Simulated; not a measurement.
# SrTiO2, PBE with spin-orbit coupling: a self-consistent calculation at fixed positions

Program: an electronic-structure code (development build), plane waves with its own PAW datasets. The cell is a known structure type with other elements put in, at an estimated volume. It was generated, and needn't be a real material.

## Input

Lengths are in Å, energies in eV and positions fractional. Keys for the starting density, mixing and convergence are left out.

```yaml
crystal:
  lattice:
    - [4.113801, 0.0, 0.0]
    - [0.0, 4.113801, 0.0]
    - [0.0, 0.0, 3.581665]
  atoms:
    - { symbol: Sr, position: [0.5, 0.5, 0.5] }
    - { symbol: Ti, position: [0.0, 0.0, 0.0], spin: 1, spin_axis: [0.0, 0.0, 1.0] }
    - { symbol: O, position: [0.5, 0.0, 0.0] }
    - { symbol: O, position: [0.0, 0.5, 0.0] }
kpoints:
  mp_grid: { grid: [5, 5, 5], shift: [0.5, 0.5, 0.5] }
magnetization:
  noncollinear: true
  spin_orbit: true
scf:
  occupations: { method: fermi_dirac, width: 0.01 }
hamiltonian:
  pseudopotentials: { kind: paw_fr }
  xc: pbe
basis:
  ecutwfc: 420
```

## Result

- Free energy: -7184.9215 eV per cell, -1796.2304 eV per atom (its zero depends on the PAW datasets)
- Energy extrapolated to zero smearing: -7184.9212 eV per cell
- Valence electrons: 34
- k-points at the start of the run: 18
- Spin: spinor wavefunctions
- Total spin moment of the cell: about (0.0, 0.0, 0.0) μB

Electrons near each atom are the smooth valence density's integral over a sphere (radii in Å: Sr 1.40, Ti 1.40, O 0.95). The spheres may overlap, only waves up to 11 Å⁻¹ are summed, and the values aren't ionic charges. The spin moments are the program's own, under a smooth weight round each atom that overlaps its neighbours', so an atom can show some of a neighbour's spin and they needn't add up to the total.

| Atom | Electrons | Spin moment (x, y, z), μB |
|---|---|---|
| Sr 1 | 8.10 | 0.00, 0.00, 0.00 |
| Ti 2 | 11.13 | 0.00, 0.00, 0.01 |
| O 3 | 5.66 | 0.00, 0.00, 0.00 |
| O 4 | 5.66 | 0.00, 0.00, 0.00 |

Long-wave Fourier components of the smooth valence density, as its integral over the cell times exp(-iG·r), in electrons:

| h k l | d, Å | Re | Im |
|---|---|---|---|
| 0 1 0 | 4.114 | 2.62 | 0.00 |
| 1 0 0 | 4.114 | 2.62 | 0.00 |
| 0 0 1 | 3.582 | 12.3 | 0.00 |
| 1 1 0 | 2.909 | 2.76 | 0.00 |
| 1 -1 0 | 2.909 | 2.76 | 0.00 |
| 0 1 1 | 2.701 | 10.6 | 0.00 |
| 0 1 -1 | 2.701 | 10.6 | 0.00 |
| 1 0 1 | 2.701 | 10.6 | 0.00 |
| 1 0 -1 | 2.701 | 10.6 | 0.00 |
| 1 1 1 | 2.258 | -4.55 | 0.00 |
| 1 1 -1 | 2.258 | -4.55 | 0.00 |
| 1 -1 1 | 2.258 | -4.55 | 0.00 |
| 1 -1 -1 | 2.258 | -4.55 | 0.00 |
| 0 2 0 | 2.057 | 13.8 | 0.00 |

This state isn't known to be the ground state.
